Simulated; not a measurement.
# Cd3Cl2Ce, PBE: a self-consistent calculation at fixed positions

Program: an electronic-structure code (development build), plane waves with its own PAW datasets. The cell is a known structure type with other elements put in, then strained and with its atoms displaced. It was generated, and needn't be a real material.

## Input

Lengths are in Å, energies in eV and positions fractional. Keys for the starting density, mixing and convergence are left out.

```yaml
crystal:
  lattice:
    - [3.10231, 5.320533, -0.003719]
    - [-3.037899, 5.283345, -0.051848]
    - [0.038419, -0.025609, 4.787121]
  atoms:
    - { symbol: Cd, position: [0.468863, 0.502585, 0.517006] }
    - { symbol: Cd, position: [0.517509, 0.972267, 0.408952] }
    - { symbol: Cd, position: [0.984033, 0.551311, 0.433194] }
    - { symbol: Cl, position: [0.374944, 0.302539, 0.965537] }
    - { symbol: Cl, position: [0.651514, 0.669491, 0.03243] }
    - { symbol: Ce, position: [0.019468, 0.955803, 0.007579] }
kpoints:
  mp_grid: { grid: [4, 4, 4], shift: [0.0, 0.0, 0.0] }
magnetization:
  spin_polarized: false
scf:
  occupations: { method: fermi_dirac }
  lower_state_search: "off"
hamiltonian:
  pseudopotentials: { kind: paw }
  xc: pbe
basis:
  ecutwfc: 420
```

## Result

- Free energy: -33499.4597 eV per cell, -5583.2433 eV per atom (its zero depends on the PAW datasets)
- Energy extrapolated to zero smearing: -33499.2449 eV per cell
- Valence electrons: 86
- k-points at the start of the run: 36
- Spin: not polarised

Electrons near each atom are the smooth valence density's integral over a sphere (radii in Å: Cd 1.40, Cl 1.28, Ce 1.40). The spheres may overlap, only waves up to 11 Å⁻¹ are summed, and the values aren't ionic charges.

| Atom | Electrons |
|---|---|
| Cd 1 | 18.70 |
| Cd 2 | 18.80 |
| Cd 3 | 18.75 |
| Cl 4 | 6.21 |
| Cl 5 | 6.29 |
| Ce 6 | 9.21 |

Long-wave Fourier components of the smooth valence density, as its integral over the cell times exp(-iG·r), in electrons:

| h k l | d, Å | Re | Im |
|---|---|---|---|
| 1 0 0 | 5.341 | -15.9 | -0.19 |
| 1 1 0 | 5.301 | -13.7 | 7.12 |
| 0 1 0 | 5.285 | -13.1 | 10.7 |
| 0 0 1 | 4.787 | -28.3 | -14.5 |
| 0 1 -1 | 3.582 | 12.5 | -1.49 |
| 1 0 1 | 3.580 | 16.9 | -0.18 |
| 1 1 -1 | 3.572 | 14.2 | -19.1 |
| 1 0 -1 | 3.550 | 10.6 | -0.04 |
| 1 1 1 | 3.534 | 12.1 | 11.2 |
| 0 1 1 | 3.514 | 22.3 | -9.31 |
| 2 1 0 | 3.079 | -0.78 | -4.35 |
| 1 -1 0 | 3.070 | -0.90 | -1.98 |
| 1 2 0 | 3.047 | -3.56 | -9.73 |
| 2 0 0 | 2.671 | 38.2 | 3.68 |

This state isn't known to be the ground state.
